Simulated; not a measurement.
# TiCd2Au, PBE: a self-consistent calculation at fixed positions

Program: an electronic-structure code (development build), plane waves with its own PAW datasets. The cell is a known structure type with other elements put in, then strained and with its atoms displaced. It was generated, and needn't be a real material.

## Input

Lengths are in Å, energies in eV and positions fractional. Keys for the starting density, mixing and convergence are left out.

```yaml
crystal:
  lattice:
    - [0.041456, 3.311043, 3.298172]
    - [3.316067, 0.039012, 3.300616]
    - [3.28148, 3.2789, 0.073599]
  atoms:
    - { symbol: Ti, position: [0.994996, 0.002482, 0.98828] }
    - { symbol: Cd, position: [0.233258, 0.254054, 0.262194] }
    - { symbol: Cd, position: [0.755863, 0.724052, 0.773145] }
    - { symbol: Au, position: [0.489131, 0.498396, 0.51761] }
kpoints:
  mp_grid: { grid: [5, 5, 5], shift: [0.0, 0.5, 0.0] }
magnetization:
  spin_polarized: false
scf:
  occupations: { method: fermi_dirac }
  lower_state_search: "off"
hamiltonian:
  pseudopotentials: { kind: paw }
  xc: pbe
basis:
  ecutwfc: 420
```

## Result

- Free energy: -32157.8042 eV per cell, -8039.4510 eV per atom (its zero depends on the PAW datasets)
- Energy extrapolated to zero smearing: -32157.7541 eV per cell
- Valence electrons: 71
- k-points at the start of the run: 63
- Spin: not polarised

Electrons near each atom are the smooth valence density's integral over a sphere (radii in Å: Ti 1.40, Cd 1.40, Au 1.40). The spheres may overlap, only waves up to 11 Å⁻¹ are summed, and the values aren't ionic charges.

| Atom | Electrons |
|---|---|
| Ti 1 | 10.79 |
| Cd 2 | 19.00 |
| Cd 3 | 19.00 |
| Au 4 | 17.95 |

Long-wave Fourier components of the smooth valence density, as its integral over the cell times exp(-iG·r), in electrons:

| h k l | d, Å | Re | Im |
|---|---|---|---|
| 1 1 1 | 3.837 | -5.77 | 1.24 |
| 0 1 0 | 3.777 | -8.24 | -0.48 |
| 1 0 0 | 3.773 | -3.15 | -0.61 |
| 0 0 1 | 3.724 | -4.22 | 2.05 |
| 0 1 1 | 3.277 | -8.11 | 0.40 |
| 1 0 1 | 3.275 | -7.92 | 2.48 |
| 1 1 0 | 3.261 | -7.98 | -1.82 |
| 1 2 1 | 2.339 | 36.4 | 1.55 |
| 2 1 1 | 2.336 | 36.4 | 1.59 |
| 1 1 2 | 2.319 | 35.9 | -2.89 |
| 1 -1 0 | 2.315 | 35.8 | 0.04 |
| 0 1 -1 | 2.286 | 35.0 | 4.33 |
| 1 0 -1 | 2.285 | 35.2 | 4.38 |
| 2 2 1 | 1.993 | -2.34 | 0.17 |

This state isn't known to be the ground state.
